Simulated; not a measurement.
# S2CuSc, r2SCANh: a self-consistent calculation at fixed positions

Program: an electronic-structure code (development build), plane waves with its own PAW datasets. The cell matches entry 1527295 of the Crystallography Open Database, at 1.005 times its volume per atom.

## Input

Lengths are in Å, energies in eV and positions fractional. Keys for the starting density, mixing and convergence are left out.

```yaml
crystal:
  lattice:
    - [1.869687, 3.238391, 0.0]
    - [-1.869687, 3.238391, 0.0]
    - [0.0, 0.0, 6.107923]
  atoms:
    - { symbol: S, position: [0.3333, 0.3334, 0.776] }
    - { symbol: S, position: [0.6667, 0.6666, 0.2542] }
    - { symbol: Cu, position: [0.3333, 0.3334, 0.4126] }
    - { symbol: Sc, position: [0.0, 0.0, 0.0] }
kpoints:
  mp_grid: { grid: [4, 4, 2], shift: [0, 0, 0] }
magnetization:
  spin_polarized: false
scf:
  occupations: { method: fermi_dirac, width: 0.0191 }
hamiltonian:
  pseudopotentials: { kind: paw }
  xc: r2scanh
basis:
  ecutwfc: 500
```

## Result

The hybrid ran on the mesh above. Its free energy and density were then corrected to a 6×6×3 mesh, by adding the change that an r2SCAN run showed between the two meshes.

- Free energy: -10588.1859 eV per cell, -2647.0465 eV per atom (its zero depends on the PAW datasets)
- Valence electrons: 42
- k-points at the start of the run: 14
- Spin: not polarised

Electrons near each atom are the smooth valence density's integral over a sphere (radii in Å: S 1.32, Cu 1.40, Sc 1.40). The spheres may overlap, only waves up to 11 Å⁻¹ are summed, and the values aren't ionic charges.

| Atom | Electrons |
|---|---|
| S 1 | 5.52 |
| S 2 | 5.54 |
| Cu 3 | 18.76 |
| Sc 4 | 9.47 |

Long-wave Fourier components of the smooth valence density, as its integral over the cell times exp(-iG·r), in electrons:

| h k l | d, Å | Re | Im |
|---|---|---|---|
| 0 0 1 | 6.108 | -5.16 | -9.19 |
| 0 1 0 | 3.238 | -3.96 | -13.0 |
| 1 0 0 | 3.238 | -3.94 | -13.0 |
| 1 1 0 | 3.238 | -3.94 | 13.0 |
| 0 0 2 | 3.054 | 7.72 | 14.1 |
| 0 1 1 | 2.861 | 9.60 | 13.9 |
| 0 1 -1 | 2.861 | 14.1 | 6.39 |
| 1 0 1 | 2.861 | 9.60 | 13.9 |
| 1 0 -1 | 2.861 | 14.1 | 6.40 |
| 1 1 1 | 2.861 | 14.1 | -6.40 |
| 1 1 -1 | 2.861 | 9.60 | -13.9 |
| 0 1 2 | 2.222 | 13.0 | -10.7 |
| 0 1 -2 | 2.222 | -6.92 | 0.81 |
| 1 0 2 | 2.222 | 13.0 | -10.7 |

This state isn't known to be the ground state.
